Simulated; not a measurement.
# La2Ge4Si2Li, PBE: a self-consistent calculation at fixed positions

Program: an electronic-structure code (development build), plane waves with its own PAW datasets. The cell is strained, with displaced atoms. It was generated, and needn't be a real material.

## Input

Lengths are in Å, energies in eV and positions fractional. Keys for the starting density, mixing and convergence are left out.

```yaml
crystal:
  lattice:
    - [4.267804, 0.06963, 0.018268]
    - [1.957001, -10.49908, -0.158518]
    - [-0.019256, -0.069558, -4.423018]
  atoms:
    - { symbol: La, position: [0.15154, 0.659774, 0.966789] }
    - { symbol: La, position: [0.879757, 0.304109, 0.995144] }
    - { symbol: Ge, position: [0.029492, 0.855997, 0.549672] }
    - { symbol: Ge, position: [0.92383, 0.107104, 0.470681] }
    - { symbol: Ge, position: [0.493752, 0.089304, 0.990065] }
    - { symbol: Ge, position: [0.521325, 0.889607, 0.991711] }
    - { symbol: Si, position: [0.318771, 0.422626, 0.504576] }
    - { symbol: Si, position: [0.722632, 0.584174, 0.43589] }
    - { symbol: Li, position: [0.996705, 0.015236, 0.000582] }
kpoints:
  mp_grid: { grid: [4, 2, 4], shift: [0.0, 0.5, 0.0] }
magnetization:
  spin_polarized: false
scf:
  occupations: { method: fermi_dirac }
  lower_state_search: "off"
hamiltonian:
  pseudopotentials: { kind: paw }
  xc: pbe
basis:
  ecutwfc: 420
```

## Result

- Free energy: -31157.6215 eV per cell, -3461.9579 eV per atom (its zero depends on the PAW datasets)
- Energy extrapolated to zero smearing: -31157.5669 eV per cell
- Valence electrons: 89
- k-points at the start of the run: 16
- Spin: not polarised

Electrons near each atom are the smooth valence density's integral over a sphere (radii in Å: La 1.40, Ge 1.40, Si 1.40, Li 1.40). The spheres may overlap, only waves up to 11 Å⁻¹ are summed, and the values aren't ionic charges.

| Atom | Electrons |
|---|---|
| La 1 | 8.28 |
| La 2 | 8.24 |
| Ge 3 | 12.83 |
| Ge 4 | 12.89 |
| Ge 5 | 13.29 |
| Ge 6 | 13.16 |
| Si 7 | 3.05 |
| Si 8 | 3.09 |
| Li 9 | 3.71 |

Long-wave Fourier components of the smooth valence density, as its integral over the cell times exp(-iG·r), in electrons:

| h k l | d, Å | Re | Im |
|---|---|---|---|
| 0 1 0 | 10.526 | 28.5 | 2.52 |
| 0 2 0 | 5.263 | 3.36 | -1.81 |
| 0 0 1 | 4.421 | 11.9 | 3.50 |
| 1 0 0 | 4.208 | 7.82 | 3.56 |
| 1 1 0 | 4.154 | 6.40 | 4.94 |
| 0 1 1 | 4.123 | -1.15 | 0.23 |
| 0 1 -1 | 4.031 | 7.78 | -2.65 |
| 1 -1 0 | 3.700 | -12.4 | 4.30 |
| 1 2 0 | 3.593 | -8.06 | -0.32 |
| 0 3 0 | 3.509 | -9.35 | -3.70 |
| 0 2 1 | 3.439 | -3.52 | -2.20 |
| 0 2 -1 | 3.334 | 5.94 | 1.10 |
| 1 0 -1 | 3.070 | -31.7 | -3.08 |
| 1 -2 0 | 3.047 | -9.74 | 1.54 |

This state isn't known to be the ground state.
